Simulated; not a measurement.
# Mg2, a composed functional: a self-consistent calculation at fixed positions

Program: an electronic-structure code (development build), plane waves with its own PAW datasets. The system is an isolated atom, molecule or cluster in a periodic box.

## Input

Lengths are in Å, energies in eV and positions fractional. Keys for the starting density, mixing and convergence are left out.

```yaml
crystal:
  lattice:
    - [10.663187, 0.0, 0.0]
    - [0.0, 13.640339, 0.0]
    - [0.0, 0.0, 10.029102]
  atoms:
    - { symbol: Mg, position: [0.53231, 0.740911, 0.631308] }
    - { symbol: Mg, position: [0.502507, 0.024211, 0.579064] }
kpoints:
  mp_grid: { grid: [1, 1, 1], shift: [0.0, 0.0, 0.0] }
magnetization:
  spin_polarized: false
scf:
  occupations: { method: cold, width: 0.024 }
  lower_state_search: "off"
hamiltonian:
  pseudopotentials: { kind: paw }
  xc: { exchange: { rpbe: 0.4, rpw86: 0.6 }, correlation: lyp }
basis:
  ecutwfc: 420
```

## Result

- Free energy: -3861.9920 eV per cell, -1930.9960 eV per atom (its zero depends on the PAW datasets)
- Energy extrapolated to zero smearing: -3861.9920 eV per cell
- Valence electrons: 20
- k-points at the start of the run: 1
- Spin: not polarised

Electrons near each atom are the smooth valence density's integral over a sphere (radii in Å: Mg 1.40). The spheres may overlap, only waves up to 11 Å⁻¹ are summed, and the values aren't ionic charges.

| Atom | Electrons |
|---|---|
| Mg 1 | 8.74 |
| Mg 2 | 8.74 |

Long-wave Fourier components of the smooth valence density, as its integral over the cell times exp(-iG·r), in electrons:

| h k l | d, Å | Re | Im |
|---|---|---|---|
| 0 1 0 | 13.640 | 9.05 | 8.23 |
| 1 0 0 | 10.663 | -18.9 | 2.08 |
| 0 0 1 | 10.029 | -14.8 | 11.5 |
| 1 1 0 | 8.401 | -10.6 | -7.68 |
| 1 -1 0 | 8.401 | -6.84 | 7.75 |
| 0 1 1 | 8.080 | -13.9 | -1.07 |
| 0 1 -1 | 8.080 | -1.57 | -9.03 |
| 1 0 1 | 7.306 | 12.7 | -12.3 |
| 1 0 -1 | 7.306 | 15.6 | 9.58 |
| 0 2 0 | 6.820 | -0.36 | -3.76 |
| 1 1 1 | 6.440 | 14.5 | -0.47 |
| 1 1 -1 | 6.440 | 2.85 | 9.87 |
| 1 -1 1 | 6.440 | 0.46 | -7.34 |
| 1 -1 -1 | 6.440 | 12.0 | -2.27 |

This state isn't known to be the ground state.
